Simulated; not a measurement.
# Li4Cl4, a composed functional: a self-consistent calculation at fixed positions

Program: an electronic-structure code (development build), plane waves with its own PAW datasets. The cell is a known structure type with other elements put in, at an estimated volume, with no exact symmetry. It was generated, and needn't be a real material.

## Input

Lengths are in Å, energies in eV and positions fractional. Keys for the starting density, mixing and convergence are left out.

```yaml
crystal:
  lattice:
    - [-2.56687146, -0.00893406, 2.55972322]
    - [2.5547338, -5.12394316, 2.56545468]
    - [2.59432862, 5.14566886, 2.56931225]
  atoms:
    - { symbol: Li, position: [0.925689, 0.973759, 0.005201] }
    - { symbol: Li, position: [0.030974, 0.495906, 0.507353] }
    - { symbol: Li, position: [0.452889, 0.007965, 0.460565] }
    - { symbol: Li, position: [0.488361, 0.542593, 0.033924] }
    - { symbol: Cl, position: [0.983064, 0.261511, 0.782907] }
    - { symbol: Cl, position: [0.994491, 0.754875, 0.250779] }
    - { symbol: Cl, position: [0.492382, 0.294693, 0.263983] }
    - { symbol: Cl, position: [0.566976, 0.73311, 0.751716] }
kpoints:
  mp_grid: { grid: [5, 3, 3], shift: [0.5, 0.0, 0.5] }
magnetization:
  spin_polarized: false
scf:
  occupations: { method: gaussian, width: 0.0196 }
  lower_state_search: "off"
hamiltonian:
  pseudopotentials: { kind: paw }
  xc:
    exchange: { pbe: { weight: 1.0, kappa: 1.126, mu: 0.2138 } }
    correlation: pbe
basis:
  ecutwfc: 420
```

## Result

- Free energy: -5155.2614 eV per cell, -644.4077 eV per atom (its zero depends on the PAW datasets)
- Energy extrapolated to zero smearing: -5155.2614 eV per cell
- Valence electrons: 40
- k-points at the start of the run: 23
- Spin: not polarised

Electrons near each atom are the smooth valence density's integral over a sphere (radii in Å: Li 1.40, Cl 1.28). The spheres may overlap, only waves up to 11 Å⁻¹ are summed, and the values aren't ionic charges.

| Atom | Electrons |
|---|---|
| Li 1 | 2.78 |
| Li 2 | 2.77 |
| Li 3 | 2.59 |
| Li 4 | 2.83 |
| Cl 5 | 6.25 |
| Cl 6 | 6.32 |
| Cl 7 | 6.29 |
| Cl 8 | 6.30 |

Long-wave Fourier components of the smooth valence density, as its integral over the cell times exp(-iG·r), in electrons:

| h k l | d, Å | Re | Im |
|---|---|---|---|
| 0 0 1 | 5.951 | 0.79 | -1.07 |
| 0 1 0 | 5.918 | -2.52 | 0.99 |
| 0 1 -1 | 5.135 | -0.03 | 0.41 |
| 0 1 1 | 3.636 | 0.40 | 0.60 |
| 1 0 0 | 3.625 | 0.21 | 2.04 |
| 0 1 -2 | 3.104 | -0.80 | -1.27 |
| 1 0 -1 | 3.103 | 2.86 | 0.65 |
| 1 1 0 | 3.092 | -0.50 | 0.70 |
| 1 -1 0 | 3.090 | 2.67 | 0.60 |
| 0 2 -1 | 3.090 | -3.07 | 0.83 |
| 1 0 1 | 3.089 | -1.36 | 2.79 |
| 0 0 2 | 2.976 | -6.87 | 2.01 |
| 1 1 -1 | 2.968 | -6.89 | 1.67 |
| 0 2 0 | 2.959 | -6.44 | 1.46 |

This state isn't known to be the ground state.
